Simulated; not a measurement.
# O6Si2Mg2, a composed functional: a self-consistent calculation at fixed positions

Program: an electronic-structure code (development build), plane waves with its own PAW datasets. The cell is strained, with displaced atoms. It was generated, and needn't be a real material.

## Input

Lengths are in Å, energies in eV and positions fractional. Keys for the starting density, mixing and convergence are left out.

```yaml
crystal:
  lattice:
    - [2.50889, 0.008852, -0.023703]
    - [1.239968, -4.057438, 0.034261]
    - [0.058806, 0.069951, -6.26645]
  atoms:
    - { symbol: O, position: [0.056311, 0.82984, 0.779404] }
    - { symbol: O, position: [0.912871, 0.141793, 0.238025] }
    - { symbol: Si, position: [0.969507, 0.005239, 0.003898] }
    - { symbol: Si, position: [0.987698, 0.9631, 0.496218] }
    - { symbol: O, position: [0.372877, 0.253379, 0.561196] }
    - { symbol: O, position: [0.661064, 0.731144, 0.039472] }
    - { symbol: O, position: [0.614691, 0.711731, 0.438432] }
    - { symbol: O, position: [0.367573, 0.268846, 0.926209] }
    - { symbol: Mg, position: [0.214254, 0.532911, 0.243185] }
    - { symbol: Mg, position: [0.765574, 0.504205, 0.738276] }
kpoints:
  mp_grid: { grid: [7, 5, 3], shift: [0.0, 0.0, 0.0] }
magnetization:
  spin_polarized: false
scf:
  occupations: { method: gaussian, width: 0.0132 }
  lower_state_search: "off"
hamiltonian:
  pseudopotentials: { kind: paw }
  xc: { exchange: { b88: 0.74, slater: 0.26 }, correlation: pbe }
basis:
  ecutwfc: 420
```

## Result

- Free energy: -8469.8432 eV per cell, -846.9843 eV per atom (its zero depends on the PAW datasets)
- Energy extrapolated to zero smearing: -8469.8432 eV per cell
- Valence electrons: 64
- k-points at the start of the run: 53
- Spin: not polarised

Electrons near each atom are the smooth valence density's integral over a sphere (radii in Å: O 0.95, Si 1.40, Mg 1.40). The spheres may overlap, only waves up to 11 Å⁻¹ are summed, and the values aren't ionic charges.

| Atom | Electrons |
|---|---|
| O 1 | 6.19 |
| O 2 | 6.13 |
| Si 3 | 9.56 |
| Si 4 | 7.57 |
| O 5 | 6.05 |
| O 6 | 6.18 |
| O 7 | 6.18 |
| O 8 | 6.10 |
| Mg 9 | 11.04 |
| Mg 10 | 11.59 |

Long-wave Fourier components of the smooth valence density, as the integral over the cell of the density times exp(-iG·r), in electrons:

| h k l | d, Å | Re | Im |
|---|---|---|---|
| 0 0 1 | 6.264 | 1.40 | 0.98 |
| 0 1 0 | 4.061 | -9.05 | 2.54 |
| 0 1 -1 | 3.443 | 0.75 | 1.45 |
| 0 1 1 | 3.373 | 1.31 | 0.08 |
| 0 0 2 | 3.132 | -7.74 | 0.78 |
| 0 1 -2 | 2.507 | 10.2 | -1.73 |
| 0 1 2 | 2.454 | 6.16 | 0.38 |
| 1 0 0 | 2.401 | -0.47 | 1.15 |
| 1 1 0 | 2.392 | -3.65 | 1.34 |
| 1 0 1 | 2.261 | -3.50 | -1.01 |
| 1 1 1 | 2.243 | 4.67 | -0.14 |
| 1 1 -1 | 2.227 | -4.93 | 3.88 |
| 1 0 -1 | 2.224 | 6.92 | 1.06 |
| 0 0 3 | 2.088 | -1.59 | 1.37 |

This state isn't known to be the ground state.
